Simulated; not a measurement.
# Tl4Sn4, a composed functional: a self-consistent calculation at fixed positions

Program: an electronic-structure code (development build), plane waves with its own PAW datasets. The cell is strained, with displaced atoms. It was generated, and needn't be a real material.

## Input

Lengths are in Å, energies in eV and positions fractional. Keys for the starting density, mixing and convergence are left out.

```yaml
crystal:
  lattice:
    - [5.210367, -0.067469, -0.043574]
    - [-0.067469, 5.161368, 0.050032]
    - [-0.074584, 0.085638, 9.204221]
  atoms:
    - { symbol: Tl, position: [0.49576, 0.491875, 0.004323] }
    - { symbol: Tl, position: [0.494547, 0.503795, 0.496793] }
    - { symbol: Sn, position: [0.999603, 0.503661, 0.245661] }
    - { symbol: Sn, position: [0.995221, 0.507975, 0.755408] }
    - { symbol: Sn, position: [0.49708, 0.992752, 0.247027] }
    - { symbol: Sn, position: [0.494526, 0.995737, 0.753072] }
    - { symbol: Tl, position: [0.990973, 0.991677, 0.001022] }
    - { symbol: Tl, position: [0.013664, 0.010542, 0.50085] }
kpoints:
  mp_grid: { grid: [4, 4, 2], shift: [0.5, 0.0, 0.5] }
magnetization:
  spin_polarized: false
scf:
  occupations: { method: fermi_dirac }
  lower_state_search: "off"
hamiltonian:
  pseudopotentials: { kind: paw }
  xc: { exchange: r2scan, correlation: pbesol }
basis:
  ecutwfc: 500
```

## Result

- Free energy: -70081.0439 eV per cell, -8760.1305 eV per atom (its zero depends on the PAW datasets)
- Energy extrapolated to zero smearing: -70080.9494 eV per cell
- Valence electrons: 108
- k-points at the start of the run: 16
- Spin: not polarised

Electrons near each atom are the smooth valence density's integral over a sphere (radii in Å: Tl 1.40, Sn 1.40). The spheres may overlap, only waves up to 11 Å⁻¹ are summed, and the values aren't ionic charges.

| Atom | Electrons |
|---|---|
| Tl 1 | 11.23 |
| Tl 2 | 11.22 |
| Sn 3 | 12.04 |
| Sn 4 | 12.03 |
| Sn 5 | 12.04 |
| Sn 6 | 12.03 |
| Tl 7 | 11.23 |
| Tl 8 | 11.22 |

Long-wave Fourier components of the smooth valence density, as its integral over the cell times exp(-iG·r), in electrons:

| h k l | d, Å | Re | Im |
|---|---|---|---|
| 0 0 1 | 9.202 | 1.29 | -0.58 |
| 1 0 0 | 5.208 | -0.04 | -1.15 |
| 0 1 0 | 5.159 | -0.02 | 1.22 |
| 0 0 2 | 4.601 | -4.27 | -0.20 |
| 1 0 -1 | 4.564 | 0.40 | 1.00 |
| 0 1 1 | 4.537 | -0.32 | 0.92 |
| 1 0 1 | 4.502 | 0.14 | 1.87 |
| 0 1 -1 | 4.465 | -0.14 | 0.00 |
| 1 -1 0 | 3.714 | -4.41 | -0.66 |
| 1 1 0 | 3.619 | -4.59 | -0.42 |
| 1 0 -2 | 3.476 | 0.01 | -0.56 |
| 1 -1 -1 | 3.474 | -1.70 | -0.14 |
| 0 1 2 | 3.466 | -0.06 | -1.84 |
| 1 0 2 | 3.421 | -0.01 | -0.48 |

This state isn't known to be the ground state.
